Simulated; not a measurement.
# Na2SO4C, a composed functional: a self-consistent calculation at fixed positions

Program: an electronic-structure code (development build), plane waves with its own PAW datasets. The cell is a crystal's, with a point defect. It was generated, and needn't be a real material.

## Input

Lengths are in Å, energies in eV and positions fractional. Keys for the starting density, mixing and convergence are left out.

```yaml
crystal:
  lattice:
    - [5.059144, 0.119767, 0.158823]
    - [-0.039207, 4.633423, -0.000844]
    - [-0.004137, -0.150005, 4.754655]
  atoms:
    - { symbol: Na, position: [0.99392, 0.493941, 0.513012] }
    - { symbol: Na, position: [0.4885, 0.024431, 0.501187] }
    - { symbol: S, position: [0.498435, 0.467556, 0.510188] }
    - { symbol: O, position: [0.336845, 0.339514, 0.325678] }
    - { symbol: O, position: [0.678112, 0.658505, 0.321248] }
    - { symbol: O, position: [0.3214, 0.669215, 0.677005] }
    - { symbol: O, position: [0.667707, 0.323811, 0.687663] }
    - { symbol: C, position: [0.989588, 0.018961, 0.989554] }
kpoints:
  mp_grid: { grid: [4, 4, 4], shift: [0.0, 0.0, 0.0] }
magnetization:
  spin_polarized: false
scf:
  occupations: { method: gaussian, width: 0.1838 }
  lower_state_search: "off"
hamiltonian:
  pseudopotentials: { kind: paw }
  xc: { exchange: r2scan, correlation: pbe }
total_charge: 2
basis:
  ecutwfc: 500
```

## Result

- Free energy: -6401.2903 eV per cell, -800.1613 eV per atom (its zero depends on the PAW datasets)
- Energy extrapolated to zero smearing: -6401.2171 eV per cell
- Valence electrons: 50
- k-points at the start of the run: 36
- Spin: not polarised

Electrons near each atom are the smooth valence density's integral over a sphere (radii in Å: Na 1.40, S 1.32, O 0.95, C 1.06). The spheres may overlap, only waves up to 11 Å⁻¹ are summed, and the values aren't ionic charges.

| Atom | Electrons |
|---|---|
| Na 1 | 9.07 |
| Na 2 | 9.70 |
| S 3 | 11.00 |
| O 4 | 6.15 |
| O 5 | 5.75 |
| O 6 | 5.89 |
| O 7 | 6.07 |
| C 8 | 2.42 |

Long-wave Fourier components of the smooth valence density, as its integral over the cell times exp(-iG·r), in electrons:

| h k l | d, Å | Re | Im |
|---|---|---|---|
| 1 0 0 | 5.060 | -11.6 | -0.06 |
| 0 0 1 | 4.753 | -25.8 | 1.26 |
| 0 1 0 | 4.631 | -12.0 | -2.66 |
| 1 0 1 | 3.518 | 8.96 | 1.25 |
| 1 1 0 | 3.444 | -4.26 | 1.29 |
| 1 0 -1 | 3.413 | 8.36 | 0.23 |
| 1 -1 0 | 3.389 | -5.13 | -2.30 |
| 0 1 -1 | 3.371 | 8.48 | 1.59 |
| 0 1 1 | 3.264 | 8.76 | 1.54 |
| 1 -1 1 | 2.818 | 10.5 | -10.3 |
| 1 1 -1 | 2.793 | 11.3 | -12.1 |
| 1 1 1 | 2.784 | 10.6 | 10.2 |
| 1 -1 -1 | 2.704 | 10.8 | 14.2 |
| 2 0 0 | 2.530 | 6.69 | 1.76 |

This state isn't known to be the ground state.
